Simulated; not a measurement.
# ZnGa8N9, r2SCAN: a self-consistent calculation at fixed positions

Program: an electronic-structure code (development build), plane waves with its own PAW datasets. The cell is a slab in vacuum. It was generated, and needn't be a real material.

## Input

Lengths are in Å, energies in eV and positions fractional. Keys for the starting density, mixing and convergence are left out.

```yaml
crystal:
  lattice:
    - [9.77437601, 0.0, 0.0]
    - [-4.887188, 8.46485793, 0.0]
    - [0.0, 0.0, 12.0]
  atoms:
    - { symbol: Zn, position: [0.0, 0.0, 0.5] }
    - { symbol: Ga, position: [0.0, 0.333333333, 0.5] }
    - { symbol: Ga, position: [0.0, 0.666666667, 0.5] }
    - { symbol: Ga, position: [0.333333333, 0.0, 0.5] }
    - { symbol: Ga, position: [0.333333333, 0.333333333, 0.5] }
    - { symbol: Ga, position: [0.333333333, 0.666666667, 0.5] }
    - { symbol: Ga, position: [0.666666667, 0.0, 0.5] }
    - { symbol: Ga, position: [0.666666667, 0.333333333, 0.5] }
    - { symbol: Ga, position: [0.666666667, 0.666666667, 0.5] }
    - { symbol: "N", position: [0.111111111, 0.222222222, 0.5], spin: 0.3333 }
    - { symbol: "N", position: [0.111111111, 0.555555556, 0.5] }
    - { symbol: "N", position: [0.111111111, 0.888888889, 0.5], spin: 0.3333 }
    - { symbol: "N", position: [0.444444444, 0.222222222, 0.5] }
    - { symbol: "N", position: [0.444444444, 0.555555556, 0.5] }
    - { symbol: "N", position: [0.444444444, 0.888888889, 0.5] }
    - { symbol: "N", position: [0.777777778, 0.222222222, 0.5] }
    - { symbol: "N", position: [0.777777778, 0.555555556, 0.5] }
    - { symbol: "N", position: [0.777777778, 0.888888889, 0.5], spin: 0.3333 }
kpoints:
  mp_grid: { grid: [2, 2, 1], shift: [0.0, 0.0, 0.0] }
magnetization:
  spin_polarized: true
scf:
  occupations: { method: fermi_dirac }
hamiltonian:
  pseudopotentials: { kind: paw }
  xc: r2scan
basis:
  ecutwfc: 500
```

## Result

- Free energy: -37111.6261 eV per cell, -2061.7570 eV per atom (its zero depends on the PAW datasets)
- Energy extrapolated to zero smearing: -37111.5274 eV per cell
- Valence electrons: 161
- k-points at the start of the run: 2
- Spin: collinear
- Total spin moment of the cell: about 0.8 μB

Electrons near each atom are the smooth valence density's integral over a sphere (radii in Å: Zn 1.40, Ga 1.40, N 1.02). The spheres may overlap, only waves up to 11 Å⁻¹ are summed, and the values aren't ionic charges. The spin moments are the program's own, from other spheres that don't overlap.

| Atom | Electrons | Spin moment, μB |
|---|---|---|
| Zn 1 | 12.07 | 0.04 |
| Ga 2 | 12.73 | 0.00 |
| Ga 3 | 12.73 | 0.00 |
| Ga 4 | 12.73 | 0.00 |
| Ga 5 | 12.73 | 0.00 |
| Ga 6 | 12.72 | 0.00 |
| Ga 7 | 12.73 | 0.00 |
| Ga 8 | 12.73 | 0.00 |
| Ga 9 | 12.73 | 0.00 |
| N 10 | 4.92 | 0.16 |
| N 11 | 4.97 | 0.03 |
| N 12 | 4.92 | 0.16 |
| N 13 | 4.97 | 0.02 |
| N 14 | 4.97 | 0.03 |
| N 15 | 4.97 | 0.03 |
| N 16 | 4.97 | 0.02 |
| N 17 | 4.97 | 0.02 |
| N 18 | 4.92 | 0.16 |

Long-wave Fourier components of the smooth valence density, as its integral over the cell times exp(-iG·r), in electrons:

| h k l | d, Å | Re | Im |
|---|---|---|---|
| 0 0 1 | 12.000 | -157 | 0.00 |
| 0 1 0 | 8.465 | -0.82 | 0.01 |
| 1 0 0 | 8.465 | -0.82 | -0.01 |
| 1 -1 0 | 8.465 | -0.82 | 0.01 |
| 0 1 1 | 6.917 | 0.80 | -0.01 |
| 0 1 -1 | 6.917 | 0.80 | -0.01 |
| 1 -1 1 | 6.917 | 0.80 | -0.01 |
| 1 -1 -1 | 6.917 | 0.80 | -0.01 |
| 1 0 1 | 6.917 | 0.80 | 0.01 |
| 1 0 -1 | 6.917 | 0.80 | 0.01 |
| 0 0 2 | 6.000 | 145 | 0.00 |
| 0 1 2 | 4.895 | -0.75 | 0.01 |
| 0 1 -2 | 4.895 | -0.75 | 0.01 |
| 1 0 2 | 4.895 | -0.75 | -0.01 |

This state isn't known to be the ground state.
